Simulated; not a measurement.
# O3C2, r2SCAN0: a self-consistent calculation at fixed positions

Program: an electronic-structure code (development build), plane waves with its own PAW datasets. The system is an isolated atom, molecule or cluster in a periodic box.

## Input

Lengths are in Å, energies in eV and positions fractional. Keys for the starting density, mixing and convergence are left out.

```yaml
crystal:
  lattice:
    - [14.342189, 0.0, 0.0]
    - [0.0, 14.342189, 0.0]
    - [0.0, 0.0, 14.342189]
  atoms:
    - { symbol: O, position: [0.5, 0.5, 0.5], spin: 0.4 }
    - { symbol: C, position: [0.5, 0.5, 0.59287842], spin: 0.4 }
    - { symbol: O, position: [0.5, 0.5, 0.673061438], spin: 0.4 }
    - { symbol: C, position: [0.5, 0.5, 0.40712158], spin: 0.4 }
    - { symbol: O, position: [0.5, 0.5, 0.326938562], spin: 0.4 }
kpoints:
  mp_grid: { grid: [1, 1, 1], shift: [0, 0, 0] }
magnetization:
  spin_polarized: true
scf:
  occupations: { method: gaussian, width: 0.0986 }
hamiltonian:
  pseudopotentials: { kind: paw }
  xc: r2scan0
basis:
  ecutwfc: 500
```

## Result

- Free energy: -2196.1291 eV per cell, -439.2258 eV per atom (its zero depends on the PAW datasets)
- Valence electrons: 26
- Spin: collinear, with every site's spin moment under 0.01 μB

Electrons near each atom are the smooth valence density's integral over a sphere (radii in Å: O 0.95, C 1.06). The spheres may overlap, only waves up to 11 Å⁻¹ are summed, and the values aren't ionic charges.

| Atom | Electrons |
|---|---|
| O 1 | 6.12 |
| C 2 | 5.37 |
| O 3 | 6.01 |
| C 4 | 5.37 |
| O 5 | 6.01 |

Long-wave Fourier components of the smooth valence density, as its integral over the cell times exp(-iG·r), in electrons:

| h k l | d, Å | Re | Im |
|---|---|---|---|
| 0 0 1 | 14.342 | -17.7 | 0.00 |
| 0 1 0 | 14.342 | -25.5 | 0.00 |
| 1 0 0 | 14.342 | -25.5 | 0.00 |
| 0 1 1 | 10.142 | 17.4 | 0.00 |
| 0 1 -1 | 10.142 | 17.4 | 0.00 |
| 1 0 1 | 10.142 | 17.4 | 0.00 |
| 1 0 -1 | 10.142 | 17.4 | 0.00 |
| 1 1 0 | 10.142 | 25.0 | 0.00 |
| 1 -1 0 | 10.142 | 25.0 | 0.00 |
| 1 1 1 | 8.280 | -17.0 | 0.00 |
| 1 1 -1 | 8.280 | -17.0 | 0.00 |
| 1 -1 1 | 8.280 | -17.1 | 0.00 |
| 1 -1 -1 | 8.280 | -17.1 | 0.00 |
| 0 0 2 | 7.171 | 1.75 | 0.00 |

This state isn't known to be the ground state.
